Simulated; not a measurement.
# Pr2Rh2AlC, r2SCAN: a self-consistent calculation at fixed positions

Program: an electronic-structure code (development build), plane waves with its own PAW datasets. The cell is a known structure type with other elements put in, then strained and with its atoms displaced. It was generated, and needn't be a real material.

## Input

Lengths are in Å, energies in eV and positions fractional. Keys for the starting density, mixing and convergence are left out.

```yaml
crystal:
  lattice:
    - [-2.253247, 3.22346, 4.534626]
    - [4.378235, -0.038442, -0.033299]
    - [2.196313, 3.213932, -4.554619]
  atoms:
    - { symbol: Pr, position: [0.195706, 0.675663, 0.822081] }
    - { symbol: Pr, position: [0.818717, 0.321611, 0.207622] }
    - { symbol: Rh, position: [0.275652, 0.96849, 0.309742] }
    - { symbol: Rh, position: [0.705559, 0.978004, 0.72188] }
    - { symbol: Al, position: [0.508459, 0.494015, 0.509226] }
    - { symbol: C, position: [0.017255, 0.042986, 0.996573] }
kpoints:
  mp_grid: { grid: [4, 5, 4], shift: [0.0, 0.0, 0.0] }
magnetization:
  spin_polarized: false
scf:
  occupations: { method: tetrahedron }
  lower_state_search: standard
hamiltonian:
  pseudopotentials: { kind: paw }
  xc: r2scan
basis:
  ecutwfc: 500
```

## Result

- Free energy: -27520.2743 eV per cell, -4586.7124 eV per atom (its zero depends on the PAW datasets)
- Valence electrons: 67
- k-points at the start of the run: 42
- Spin: not polarised

Electrons near each atom are the smooth valence density's integral over a sphere (radii in Å: Pr 1.40, Rh 1.40, Al 1.40, C 1.06). The spheres may overlap, only waves up to 11 Å⁻¹ are summed, and the values aren't ionic charges.

| Atom | Electrons |
|---|---|
| Pr 1 | 10.37 |
| Pr 2 | 10.32 |
| Rh 3 | 16.60 |
| Rh 4 | 16.58 |
| Al 5 | 2.18 |
| C 6 | 3.94 |

Long-wave Fourier components of the smooth valence density, as its integral over the cell times exp(-iG·r), in electrons:

| h k l | d, Å | Re | Im |
|---|---|---|---|
| 0 0 1 | 5.262 | 0.31 | 0.36 |
| 1 0 0 | 5.230 | 2.36 | -0.98 |
| 1 0 -1 | 4.527 | 19.4 | 3.35 |
| 1 -1 -1 | 3.965 | 23.3 | 0.07 |
| 0 1 0 | 3.917 | 20.3 | 3.46 |
| 1 -1 0 | 3.650 | -16.5 | 1.83 |
| 0 1 1 | 3.590 | -16.2 | 0.02 |
| 1 0 1 | 3.218 | -4.63 | -1.20 |
| 2 -1 -1 | 2.854 | 6.80 | -0.22 |
| 1 -1 -2 | 2.836 | 4.68 | 0.80 |
| 0 1 -1 | 2.829 | 3.50 | -1.53 |
| 1 1 0 | 2.791 | 5.28 | -1.90 |
| 1 0 -2 | 2.740 | -13.0 | -3.21 |
| 2 0 -1 | 2.726 | -10.1 | -1.18 |

This state isn't known to be the ground state.
